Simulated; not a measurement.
# Th2Mg4, r2SCAN: a self-consistent calculation at fixed positions

Program: an electronic-structure code (development build), plane waves with its own PAW datasets. The cell matches entry 2310956 of the Crystallography Open Database, at 1.035 times its volume per atom.

## Input

Lengths are in Å, energies in eV and positions fractional. Keys for the starting density, mixing and convergence are left out.

```yaml
crystal:
  lattice:
    - [0.0, 4.334611, 4.334611]
    - [4.334611, 0.0, 4.334611]
    - [4.334611, 4.334611, 0.0]
  atoms:
    - { symbol: Th, position: [0.0, 0.0, 0.0] }
    - { symbol: Th, position: [0.25, 0.25, 0.25] }
    - { symbol: Mg, position: [0.625, 0.625, 0.625] }
    - { symbol: Mg, position: [0.125, 0.625, 0.625] }
    - { symbol: Mg, position: [0.625, 0.625, 0.125] }
    - { symbol: Mg, position: [0.625, 0.125, 0.625] }
kpoints:
  mp_grid: { grid: [4, 4, 4], shift: [0.0, 0.0, 0.0] }
magnetization:
  spin_polarized: false
scf:
  occupations: { method: fermi_dirac }
  lower_state_search: "off"
hamiltonian:
  pseudopotentials: { kind: paw }
  xc: r2scan
basis:
  ecutwfc: 500
```

## Result

- Free energy: -34194.8235 eV per cell, -5699.1372 eV per atom (its zero depends on the PAW datasets)
- Energy extrapolated to zero smearing: -34194.7454 eV per cell
- Valence electrons: 64
- k-points at the start of the run: 8
- Spin: not polarised

Electrons near each atom are the smooth valence density's integral over a sphere (radii in Å: Th 1.40, Mg 1.40). The spheres may overlap, only waves up to 11 Å⁻¹ are summed, and the values aren't ionic charges.

| Atom | Electrons |
|---|---|
| Th 1 | 8.43 |
| Th 2 | 8.43 |
| Mg 3 | 8.94 |
| Mg 4 | 8.94 |
| Mg 5 | 8.94 |
| Mg 6 | 8.94 |

Long-wave Fourier components of the smooth valence density, as its integral over the cell times exp(-iG·r), in electrons:

| h k l | d, Å | Re | Im |
|---|---|---|---|
| 0 0 1 | 5.005 | -4.50 | 4.50 |
| 0 1 0 | 5.005 | -4.50 | 4.50 |
| 1 0 0 | 5.005 | -4.50 | 4.50 |
| 1 1 1 | 5.005 | -4.50 | -4.50 |
| 0 1 -1 | 3.065 | 7.60 | 0.00 |
| 1 0 -1 | 3.065 | 7.60 | 0.00 |
| 1 1 2 | 3.065 | 7.60 | 0.00 |
| 1 -1 0 | 3.065 | 7.60 | 0.00 |
| 1 2 1 | 3.065 | 7.60 | 0.00 |
| 2 1 1 | 3.065 | 7.60 | 0.00 |
| 0 1 2 | 2.614 | 12.1 | 12.1 |
| 0 2 1 | 2.614 | 12.1 | 12.1 |
| 1 0 2 | 2.614 | 12.1 | 12.1 |
| 1 -1 1 | 2.614 | 12.1 | -12.1 |

This state isn't known to be the ground state.
